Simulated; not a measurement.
# CeO6P3H3, PBE: a self-consistent calculation at fixed positions

Program: an electronic-structure code (development build), plane waves with its own PAW datasets. The cell is a known structure type with other elements put in, then strained and with its atoms displaced. It was generated, and needn't be a real material.

## Input

Lengths are in Å, energies in eV and positions fractional. Keys for the starting density, mixing and convergence are left out.

```yaml
crystal:
  lattice:
    - [5.842516, 3.187941, 1.419441]
    - [-5.979561, 3.35149, 1.585545]
    - [0.073115, -6.490999, 1.393537]
  atoms:
    - { symbol: Ce, position: [0.156284, 0.161783, 0.158096] }
    - { symbol: O, position: [0.741158, 0.488935, 0.737236] }
    - { symbol: O, position: [0.74895, 0.746632, 0.493282] }
    - { symbol: O, position: [0.497501, 0.748433, 0.752546] }
    - { symbol: O, position: [0.02624, 0.426412, 0.027191] }
    - { symbol: O, position: [0.032448, 0.032781, 0.440387] }
    - { symbol: O, position: [0.440887, 0.03559, 0.036124] }
    - { symbol: P, position: [0.770877, 0.312456, 0.775435] }
    - { symbol: P, position: [0.767452, 0.766918, 0.315842] }
    - { symbol: P, position: [0.312447, 0.773498, 0.771429] }
    - { symbol: H, position: [0.542902, 0.038611, 0.556454] }
    - { symbol: H, position: [0.548517, 0.548224, 0.038328] }
    - { symbol: H, position: [0.037793, 0.552594, 0.556529] }
kpoints:
  mp_grid: { grid: [5, 5, 5], shift: [0.5, 0.0, 0.5] }
magnetization:
  spin_polarized: false
scf:
  occupations: { method: fermi_dirac }
  lower_state_search: "off"
hamiltonian:
  pseudopotentials: { kind: paw }
  xc: pbe
basis:
  ecutwfc: 420
```

## Result

- Free energy: -12283.3853 eV per cell, -944.8758 eV per atom (its zero depends on the PAW datasets)
- Energy extrapolated to zero smearing: -12283.1275 eV per cell
- Valence electrons: 66
- k-points at the start of the run: 63
- Spin: not polarised

Electrons near each atom are the smooth valence density's integral over a sphere (radii in Å: Ce 1.40, O 0.95, P 1.39, H 0.66). The spheres may overlap, only waves up to 11 Å⁻¹ are summed, and the values aren't ionic charges.

| Atom | Electrons |
|---|---|
| Ce 1 | 9.19 |
| O 2 | 5.94 |
| O 3 | 6.17 |
| O 4 | 6.02 |
| O 5 | 6.14 |
| O 6 | 6.08 |
| O 7 | 6.10 |
| P 8 | 9.42 |
| P 9 | 10.13 |
| P 10 | 9.60 |
| H 11 | 1.01 |
| H 12 | 1.03 |
| H 13 | 1.03 |

Long-wave Fourier components of the smooth valence density, as its integral over the cell times exp(-iG·r), in electrons:

| h k l | d, Å | Re | Im |
|---|---|---|---|
| 1 -1 0 | 5.907 | 6.40 | 0.21 |
| 0 1 -1 | 5.766 | 6.43 | -0.59 |
| 1 0 -1 | 5.632 | 5.93 | -0.08 |
| 0 1 0 | 4.093 | 2.58 | 2.86 |
| 1 0 0 | 4.005 | 2.35 | 3.96 |
| 0 0 1 | 3.976 | 2.35 | 3.73 |
| 1 -2 1 | 3.411 | -8.57 | 1.78 |
| 2 -1 -1 | 3.328 | -8.59 | -1.42 |
| 1 -1 -1 | 3.320 | -13.1 | 12.2 |
| 1 1 -1 | 3.301 | -12.7 | -11.7 |
| 1 -1 1 | 3.277 | -12.9 | -10.4 |
| 1 1 -2 | 3.252 | -8.07 | 1.30 |
| 1 -2 0 | 2.957 | 10.9 | -3.83 |
| 2 -2 0 | 2.954 | 14.2 | 0.35 |

This state isn't known to be the ground state.
